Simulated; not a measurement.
# Pd4Cs2Ca4, r2SCAN: a self-consistent calculation at fixed positions

Program: an electronic-structure code (development build), plane waves with its own PAW datasets. The cell is disordered. It was generated, and needn't be a real material.

## Input

Lengths are in Å, energies in eV and positions fractional. Keys for the starting density, mixing and convergence are left out.

```yaml
crystal:
  lattice:
    - [6.585582, 1.454229, -1.281022]
    - [-0.121295, 5.786562, -2.131246]
    - [0.319785, -0.326872, 7.814713]
  atoms:
    - { symbol: Pd, position: [0.093582, 0.312005, 0.814555] }
    - { symbol: Pd, position: [0.682195, 0.438528, 0.737509] }
    - { symbol: Pd, position: [0.903859, 0.765181, 0.974275] }
    - { symbol: Pd, position: [0.55496, 0.827107, 0.110568] }
    - { symbol: Cs, position: [0.156515, 0.05173, 0.349372] }
    - { symbol: Cs, position: [0.214084, 0.693385, 0.672045] }
    - { symbol: Ca, position: [0.547007, 0.32513, 0.333332] }
    - { symbol: Ca, position: [0.519144, 0.11638, 0.834361] }
    - { symbol: Ca, position: [0.750996, 0.917972, 0.479437] }
    - { symbol: Ca, position: [0.83549, 0.390488, 0.09842] }
kpoints:
  mp_grid: { grid: [3, 3, 3], shift: [0.5, 0.0, 0.5] }
magnetization:
  spin_polarized: false
scf:
  occupations: { method: fermi_dirac }
  lower_state_search: "off"
hamiltonian:
  pseudopotentials: { kind: paw }
  xc: r2scan
basis:
  ecutwfc: 500
```

## Result

- Free energy: -46599.8641 eV per cell, -4659.9864 eV per atom (its zero depends on the PAW datasets)
- Energy extrapolated to zero smearing: -46599.7516 eV per cell
- Valence electrons: 130
- k-points at the start of the run: 14
- Spin: not polarised

Electrons near each atom are the smooth valence density's integral over a sphere (radii in Å: Pd 1.40, Cs 1.40, Ca 1.40). The spheres may overlap, only waves up to 11 Å⁻¹ are summed, and the values aren't ionic charges.

| Atom | Electrons |
|---|---|
| Pd 1 | 17.27 |
| Pd 2 | 17.26 |
| Pd 3 | 17.24 |
| Pd 4 | 17.26 |
| Cs 5 | 6.72 |
| Cs 6 | 6.72 |
| Ca 7 | 8.47 |
| Ca 8 | 8.47 |
| Ca 9 | 8.47 |
| Ca 10 | 8.52 |

Long-wave Fourier components of the smooth valence density, as its integral over the cell times exp(-iG·r), in electrons:

| h k l | d, Å | Re | Im |
|---|---|---|---|
| 0 0 1 | 7.208 | 25.6 | 18.3 |
| 1 0 0 | 6.641 | -1.93 | 27.7 |
| 0 1 0 | 5.575 | -4.97 | -0.72 |
| 0 1 -1 | 5.472 | -18.8 | 32.5 |
| 1 0 -1 | 5.061 | 4.57 | -2.22 |
| 1 1 -1 | 4.864 | -24.0 | -7.40 |
| 1 1 0 | 4.771 | -16.3 | -7.95 |
| 1 0 1 | 4.724 | 10.2 | 22.8 |
| 1 -1 0 | 3.899 | 2.10 | -6.17 |
| 0 1 1 | 3.795 | 12.3 | -5.79 |
| 1 -1 1 | 3.783 | 2.92 | -1.54 |
| 0 1 -2 | 3.698 | -3.72 | 27.9 |
| 0 0 2 | 3.604 | -8.89 | 5.64 |
| 1 1 -2 | 3.556 | 3.52 | 27.2 |

This state isn't known to be the ground state.
